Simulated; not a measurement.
# Ge2Zr2Se2, B3LYP: a self-consistent calculation at fixed positions

Program: an electronic-structure code (development build), plane waves with its own PAW datasets. The cell is a known structure type with other elements put in, at an estimated volume. It was generated, and needn't be a real material.

## Input

Lengths are in Å, energies in eV and positions fractional. Keys for the starting density, mixing and convergence are left out.

```yaml
crystal:
  lattice:
    - [3.749326, 0.0, 0.0]
    - [0.0, 3.749326, 0.0]
    - [0.0, 0.0, 8.308755]
  atoms:
    - { symbol: Ge, position: [0.0, 0.0, 0.0] }
    - { symbol: Ge, position: [0.5, 0.5, 0.0] }
    - { symbol: Zr, position: [0.0, 0.5, 0.277] }
    - { symbol: Zr, position: [0.5, 0.0, 0.723] }
    - { symbol: Se, position: [0.0, 0.5, 0.622] }
    - { symbol: Se, position: [0.5, 0.0, 0.378] }
kpoints:
  mp_grid: { grid: [3, 3, 1], shift: [0, 0, 0] }
magnetization:
  spin_polarized: false
scf:
  occupations: { method: fermi_dirac, width: 0.0196 }
hamiltonian:
  pseudopotentials: { kind: paw }
  xc: b3lyp
basis:
  ecutwfc: 420
```

## Result

The hybrid ran on the mesh above. Its free energy and density were then corrected to a 5×5×2 mesh, by adding the change that a BLYP run showed between the two meshes.

- Free energy: -27962.9786 eV per cell, -4660.4964 eV per atom (its zero depends on the PAW datasets)
- Valence electrons: 84
- k-points at the start of the run: 3
- Spin: not polarised

Electrons near each atom are the smooth valence density's integral over a sphere (radii in Å: Ge 1.40, Zr 1.40, Se 1.40). The spheres may overlap, only waves up to 11 Å⁻¹ are summed, and the values aren't ionic charges.

| Atom | Electrons |
|---|---|
| Ge 1 | 13.15 |
| Ge 2 | 13.15 |
| Zr 3 | 9.95 |
| Zr 4 | 9.95 |
| Se 5 | 15.31 |
| Se 6 | 15.31 |

Long-wave Fourier components of the smooth valence density, as its integral over the cell times exp(-iG·r), in electrons:

| h k l | d, Å | Re | Im |
|---|---|---|---|
| 0 0 1 | 8.309 | 1.07 | 0.00 |
| 0 0 2 | 4.154 | 8.59 | 0.00 |
| 0 1 1 | 3.417 | 0.00 | -3.09 |
| 0 1 -1 | 3.417 | 0.00 | 3.09 |
| 1 0 1 | 3.417 | 0.00 | 3.09 |
| 1 0 -1 | 3.417 | 0.00 | -3.09 |
| 0 1 2 | 2.783 | 0.00 | 17.3 |
| 0 1 -2 | 2.783 | 0.00 | -17.3 |
| 1 0 2 | 2.783 | 0.00 | -17.3 |
| 1 0 -2 | 2.783 | 0.00 | 17.3 |
| 0 0 3 | 2.770 | 37.2 | 0.00 |
| 1 1 0 | 2.651 | -12.1 | 0.00 |
| 1 -1 0 | 2.651 | -12.1 | 0.00 |
| 1 1 1 | 2.526 | 33.0 | 0.00 |

This state isn't known to be the ground state.
